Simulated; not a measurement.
# La2Si3Bi2, r2SCAN: a self-consistent calculation at fixed positions

Program: an electronic-structure code (development build), plane waves with its own PAW datasets. The cell is a crystal's, with a point defect. It was generated, and needn't be a real material.

## Input

Lengths are in Å, energies in eV and positions fractional. Keys for the starting density, mixing and convergence are left out.

```yaml
crystal:
  lattice:
    - [2.215782, 3.847181, -0.008315]
    - [-2.254182, 3.86935, 0.000696]
    - [-0.024559, -0.01199, 12.144592]
  atoms:
    - { symbol: La, position: [0.012049, 0.012235, 0.193617] }
    - { symbol: La, position: [0.017866, 0.982684, 0.82474] }
    - { symbol: Si, position: [0.351531, 0.310734, 0.991906] }
    - { symbol: Si, position: [0.679112, 0.669249, 0.002058] }
    - { symbol: Si, position: [0.327527, 0.338331, 0.361327] }
    - { symbol: Bi, position: [0.339398, 0.328058, 0.582668] }
    - { symbol: Bi, position: [0.660061, 0.63458, 0.418698] }
kpoints:
  mp_grid: { grid: [5, 5, 2], shift: [0.5, 0.0, 0.0] }
magnetization:
  spin_polarized: false
scf:
  occupations: { method: fermi_dirac }
  lower_state_search: "off"
hamiltonian:
  pseudopotentials: { kind: paw }
  xc: r2scan
basis:
  ecutwfc: 500
```

## Result

- Free energy: -39269.6698 eV per cell, -5609.9528 eV per atom (its zero depends on the PAW datasets)
- Energy extrapolated to zero smearing: -39269.5869 eV per cell
- Valence electrons: 64
- k-points at the start of the run: 26
- Spin: not polarised

Electrons near each atom are the smooth valence density's integral over a sphere (radii in Å: La 1.40, Si 1.40, Bi 1.40). The spheres may overlap, only waves up to 11 Å⁻¹ are summed, and the values aren't ionic charges.

| Atom | Electrons |
|---|---|
| La 1 | 8.12 |
| La 2 | 8.10 |
| Si 3 | 3.19 |
| Si 4 | 3.18 |
| Si 5 | 3.43 |
| Bi 6 | 12.87 |
| Bi 7 | 12.99 |

Long-wave Fourier components of the smooth valence density, as its integral over the cell times exp(-iG·r), in electrons:

| h k l | d, Å | Re | Im |
|---|---|---|---|
| 0 0 1 | 12.145 | -11.7 | -3.06 |
| 0 0 2 | 6.072 | 7.35 | 4.20 |
| 0 0 3 | 4.048 | -5.86 | 1.49 |
| 0 1 0 | 3.885 | -2.62 | -2.89 |
| 1 1 0 | 3.858 | 0.45 | -0.07 |
| 1 0 0 | 3.851 | -2.18 | -2.57 |
| 0 1 1 | 3.703 | 18.6 | 3.31 |
| 0 1 -1 | 3.697 | 7.08 | 0.78 |
| 1 1 -1 | 3.679 | 17.6 | 0.24 |
| 1 0 -1 | 3.676 | 4.83 | 0.45 |
| 1 1 1 | 3.675 | 0.95 | -1.01 |
| 1 0 1 | 3.666 | 18.8 | 0.96 |
| 0 1 2 | 3.276 | -23.4 | -1.73 |
| 0 1 -2 | 3.268 | -0.68 | 1.09 |

This state isn't known to be the ground state.
